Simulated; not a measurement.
# S7RbP2In, r2SCAN: a self-consistent calculation at fixed positions

Program: an electronic-structure code (development build), plane waves with its own PAW datasets. The cell is a known structure type with other elements put in, at an estimated volume, with no exact symmetry. It was generated, and needn't be a real material.

## Input

Lengths are in Å, energies in eV and positions fractional. Keys for the starting density, mixing and convergence are left out.

```yaml
crystal:
  lattice:
    - [4.71528205, 5.35063271, -0.07692228]
    - [4.64230735, -5.2865738, -0.05649383]
    - [1.14059804, 0.01994198, -6.49361026]
  atoms:
    - { symbol: S, position: [0.707976, 0.630292, 0.306087] }
    - { symbol: S, position: [0.371391, 0.286645, 0.714979] }
    - { symbol: S, position: [0.887237, 0.523432, 0.80086] }
    - { symbol: S, position: [0.482525, 0.099685, 0.182746] }
    - { symbol: Rb, position: [0.923194, 0.087316, 0.494954] }
    - { symbol: P, position: [0.953692, 0.637369, 0.088884] }
    - { symbol: P, position: [0.357526, 0.047087, 0.921247] }
    - { symbol: In, position: [0.502015, 0.502181, 0.99167] }
    - { symbol: S, position: [0.023979, 0.966458, 0.987711] }
    - { symbol: S, position: [0.168594, 0.520336, 0.249887] }
    - { symbol: S, position: [0.479869, 0.826106, 0.740563] }
kpoints:
  mp_grid: { grid: [3, 3, 3], shift: [0.5, 0.0, 0.5] }
magnetization:
  spin_polarized: false
scf:
  occupations: { method: fermi_dirac }
  lower_state_search: "off"
hamiltonian:
  pseudopotentials: { kind: paw }
  xc: r2scan
basis:
  ecutwfc: 500
```

## Result

- Free energy: -16754.3594 eV per cell, -1523.1236 eV per atom (its zero depends on the PAW datasets)
- Energy extrapolated to zero smearing: -16754.3594 eV per cell
- Valence electrons: 74
- k-points at the start of the run: 14
- Spin: not polarised

Electrons near each atom are the smooth valence density's integral over a sphere (radii in Å: S 1.32, Rb 1.40, P 1.39, In 1.40). The spheres may overlap, only waves up to 11 Å⁻¹ are summed, and the values aren't ionic charges.

| Atom | Electrons |
|---|---|
| S 1 | 5.29 |
| S 2 | 5.42 |
| S 3 | 5.18 |
| S 4 | 5.29 |
| Rb 5 | 7.44 |
| P 6 | 4.81 |
| P 7 | 4.98 |
| In 8 | 11.16 |
| S 9 | 5.22 |
| S 10 | 5.26 |
| S 11 | 5.20 |

Long-wave Fourier components of the smooth valence density, as its integral over the cell times exp(-iG·r), in electrons:

| h k l | d, Å | Re | Im |
|---|---|---|---|
| 1 0 0 | 7.000 | -7.06 | -0.23 |
| 0 1 0 | 6.912 | -7.10 | 0.95 |
| 0 0 1 | 6.477 | 16.1 | 0.93 |
| 1 -1 0 | 5.318 | 11.6 | -5.75 |
| 1 0 1 | 5.139 | -7.74 | -9.29 |
| 0 1 1 | 5.090 | -6.79 | 7.42 |
| 1 1 0 | 4.596 | 0.14 | -0.76 |
| 1 0 -1 | 4.444 | -11.9 | -0.64 |
| 0 1 -1 | 4.430 | -11.0 | 1.20 |
| 1 1 1 | 4.131 | 8.42 | 1.71 |
| 1 -1 1 | 4.117 | 5.17 | -10.4 |
| 1 -1 -1 | 4.103 | 3.80 | -12.5 |
| 2 0 0 | 3.500 | 17.6 | 9.62 |
| 1 1 -1 | 3.456 | -2.15 | 0.26 |

This state isn't known to be the ground state.
